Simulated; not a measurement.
# Pt4Ho2, PBE +U: a self-consistent calculation at fixed positions

Program: an electronic-structure code (development build), plane waves with its own PAW datasets. The cell is strained, with displaced atoms. It was generated, and needn't be a real material.

## Input

Lengths are in Å, energies in eV and positions fractional. Keys for the starting density, mixing and convergence are left out.

```yaml
crystal:
  lattice:
    - [-0.019237, 3.789068, 3.838339]
    - [3.909969, -0.047715, 3.866818]
    - [3.88387, 3.791448, -0.021616]
  atoms:
    - { symbol: Pt, position: [0.624231, 0.625802, 0.623194] }
    - { symbol: Pt, position: [0.123142, 0.615939, 0.627546] }
    - { symbol: Pt, position: [0.61678, 0.629871, 0.128326] }
    - { symbol: Pt, position: [0.625897, 0.130247, 0.621973] }
    - { symbol: Ho, position: [0.993244, 0.010957, 0.99777], spin: 4.0 }
    - { symbol: Ho, position: [0.242334, 0.26174, 0.242897], spin: 4.0 }
kpoints:
  mp_grid: { grid: [4, 4, 4], shift: [0.5, 0.5, 0.5] }
magnetization:
  spin_polarized: true
scf:
  occupations: { method: gaussian, width: 0.0144 }
hamiltonian:
  pseudopotentials: { kind: paw }
  xc: pbe
  hubbard:
    projectors: all-electron-ortho-atomic
    sites: [{ species: Ho, l: f, u_eff: 4.77 }]
basis:
  ecutwfc: 420
```

## Result

- Free energy: -72735.8109 eV per cell, -12122.6352 eV per atom (its zero depends on the PAW datasets)
- Energy extrapolated to zero smearing: -72735.8106 eV per cell
- Valence electrons: 114
- k-points at the start of the run: 32
- Spin: collinear
- Total spin moment of the cell: about 8.2 μB

Electrons near each atom are the smooth valence density's integral over a sphere (radii in Å: Pt 1.40, Ho 1.40). The spheres may overlap, only waves up to 11 Å⁻¹ are summed, and the values aren't ionic charges. The spin moments are the program's own, from other spheres that don't overlap.

| Atom | Electrons | Spin moment, μB |
|---|---|---|
| Pt 1 | 17.08 | 0.00 |
| Pt 2 | 17.07 | 0.00 |
| Pt 3 | 17.07 | -0.01 |
| Pt 4 | 17.05 | -0.01 |
| Ho 5 | 18.75 | 4.03 |
| Ho 6 | 18.75 | 4.03 |

Long-wave Fourier components of the smooth valence density, as its integral over the cell times exp(-iG·r), in electrons:

| h k l | d, Å | Re | Im |
|---|---|---|---|
| 0 1 0 | 4.498 | -5.32 | 1.85 |
| 0 0 1 | 4.457 | -3.10 | 3.39 |
| 1 0 0 | 4.453 | -3.09 | 3.82 |
| 1 1 1 | 4.423 | -3.54 | -3.88 |
| 0 1 1 | 3.906 | 1.48 | -0.41 |
| 1 1 0 | 3.863 | -0.13 | -0.07 |
| 1 0 1 | 3.814 | 0.08 | -0.58 |
| 1 2 1 | 2.749 | 24.8 | -0.46 |
| 1 -1 0 | 2.745 | 24.7 | 4.02 |
| 1 0 -1 | 2.744 | 24.9 | -0.91 |
| 0 1 -1 | 2.732 | 24.7 | -1.34 |
| 1 1 2 | 2.713 | 24.7 | 1.14 |
| 2 1 1 | 2.696 | 24.5 | 0.67 |
| 0 2 1 | 2.360 | 23.0 | 22.0 |

This state isn't known to be the ground state. An open f shell has many self-consistent states, and a run often ends in a higher one.
